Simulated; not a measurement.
# LuN, r2SCAN: a self-consistent calculation at fixed positions

Program: an electronic-structure code (development build), plane waves with its own PAW datasets. The cell is a known structure type with other elements put in, at an estimated volume, with no exact symmetry. It was generated, and needn't be a real material.

## Input

Lengths are in Å, energies in eV and positions fractional. Keys for the starting density, mixing and convergence are left out.

```yaml
crystal:
  lattice:
    - [-0.00329129, 2.3424867, 2.34869327]
    - [2.3359111, -0.001512, 2.34691398]
    - [2.33298485, 2.33778115, 0.00141426]
  atoms:
    - { symbol: Lu, position: [0.036315, 0.941681, 0.982332] }
    - { symbol: "N", position: [0.474782, 0.51916, 0.491108] }
kpoints:
  mp_grid: { grid: [7, 7, 7], shift: [0.0, 0.0, 0.0] }
magnetization:
  spin_polarized: false
scf:
  occupations: { method: fermi_dirac, width: 0.0151 }
  lower_state_search: "off"
hamiltonian:
  pseudopotentials: { kind: paw }
  xc: r2scan
basis:
  ecutwfc: 500
```

## Result

- Free energy: -15132.5219 eV per cell, -7566.2609 eV per atom (its zero depends on the PAW datasets)
- Energy extrapolated to zero smearing: -15132.5219 eV per cell
- Valence electrons: 30
- k-points at the start of the run: 172
- Spin: not polarised

Electrons near each atom are the smooth valence density's integral over a sphere (radii in Å: Lu 1.40, N 1.02). The spheres may overlap, only waves up to 11 Å⁻¹ are summed, and the values aren't ionic charges.

| Atom | Electrons |
|---|---|
| Lu 1 | 23.27 |
| N 2 | 5.00 |

Long-wave Fourier components of the smooth valence density, as the integral over the cell of the density times exp(-iG·r), in electrons:

| h k l | d, Å | Re | Im |
|---|---|---|---|
| 1 0 0 | 2.707 | 12.6 | -4.18 |
| 0 1 0 | 2.705 | 11.9 | 6.20 |
| 1 1 1 | 2.702 | 12.5 | 3.69 |
| 0 0 1 | 2.700 | 12.8 | 1.61 |
| 1 1 0 | 2.347 | 17.2 | 2.11 |
| 1 0 1 | 2.341 | 17.1 | -1.09 |
| 0 1 1 | 2.336 | 15.6 | 6.45 |
| 2 1 1 | 1.659 | 11.3 | 0.55 |
| 0 1 -1 | 1.656 | 11.0 | 2.27 |
| 1 0 -1 | 1.656 | 10.7 | -3.16 |
| 1 -1 0 | 1.656 | 9.54 | -5.19 |
| 1 2 1 | 1.656 | 9.47 | 5.70 |
| 1 1 2 | 1.651 | 10.6 | 3.68 |
| 2 1 0 | 1.415 | 6.90 | -0.83 |

This state isn't known to be the ground state.
